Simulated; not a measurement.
# P2K6, a composed functional: a self-consistent calculation at fixed positions

Program: an electronic-structure code (development build), plane waves with its own PAW datasets. The cell is a known structure type with other elements put in, then strained and with its atoms displaced. It was generated, and needn't be a real material.

## Input

Lengths are in Å, energies in eV and positions fractional. Keys for the starting density, mixing and convergence are left out.

```yaml
crystal:
  lattice:
    - [5.753091, 0.011911, 0.007346]
    - [-2.86623, 4.922651, 0.043801]
    - [0.012977, 0.096835, 10.143966]
  atoms:
    - { symbol: P, position: [0.344315, 0.710516, 0.238518] }
    - { symbol: P, position: [0.650449, 0.338899, 0.754385] }
    - { symbol: K, position: [0.988978, 0.992469, 0.238622] }
    - { symbol: K, position: [0.979261, 0.99798, 0.753146] }
    - { symbol: K, position: [0.315933, 0.630678, 0.601578] }
    - { symbol: K, position: [0.638597, 0.289272, 0.084501] }
    - { symbol: K, position: [0.341894, 0.684403, 0.915922] }
    - { symbol: K, position: [0.668041, 0.312604, 0.399621] }
kpoints:
  mp_grid: { grid: [4, 4, 2], shift: [0.0, 0.0, 0.5] }
magnetization:
  spin_polarized: false
scf:
  occupations: { method: fermi_dirac }
  lower_state_search: "off"
hamiltonian:
  pseudopotentials: { kind: paw }
  xc: { exchange: { pbe: 0.74, b88: 0.26 }, correlation: lda }
basis:
  ecutwfc: 420
```

## Result

- Free energy: -10903.0058 eV per cell, -1362.8757 eV per atom (its zero depends on the PAW datasets)
- Energy extrapolated to zero smearing: -10903.0021 eV per cell
- Valence electrons: 64
- k-points at the start of the run: 16
- Spin: not polarised

Electrons near each atom are the smooth valence density's integral over a sphere (radii in Å: P 1.39, K 1.40). The spheres may overlap, only waves up to 11 Å⁻¹ are summed, and the values aren't ionic charges.

| Atom | Electrons |
|---|---|
| P 1 | 4.28 |
| P 2 | 4.26 |
| K 3 | 7.88 |
| K 4 | 7.87 |
| K 5 | 7.84 |
| K 6 | 7.87 |
| K 7 | 7.86 |
| K 8 | 7.84 |

Long-wave Fourier components of the smooth valence density, as its integral over the cell times exp(-iG·r), in electrons:

| h k l | d, Å | Re | Im |
|---|---|---|---|
| 0 0 1 | 10.143 | 2.22 | 0.06 |
| 0 0 2 | 5.071 | -11.0 | -1.13 |
| 1 0 0 | 4.978 | -5.25 | 0.48 |
| 1 -1 0 | 4.960 | -5.23 | 1.30 |
| 0 1 0 | 4.928 | -1.13 | -0.79 |
| 1 0 1 | 4.489 | 4.49 | 0.26 |
| 1 -1 -1 | 4.469 | 6.18 | -2.34 |
| 0 1 1 | 4.466 | -3.62 | -1.75 |
| 1 0 -1 | 4.448 | -7.71 | -0.83 |
| 1 -1 1 | 4.442 | -7.53 | 1.56 |
| 0 1 -1 | 4.399 | 8.53 | 3.58 |
| 1 0 2 | 3.574 | -15.7 | -1.80 |
| 0 1 2 | 3.568 | -13.2 | -0.84 |
| 1 -1 -2 | 3.559 | -15.4 | 1.30 |

This state isn't known to be the ground state.
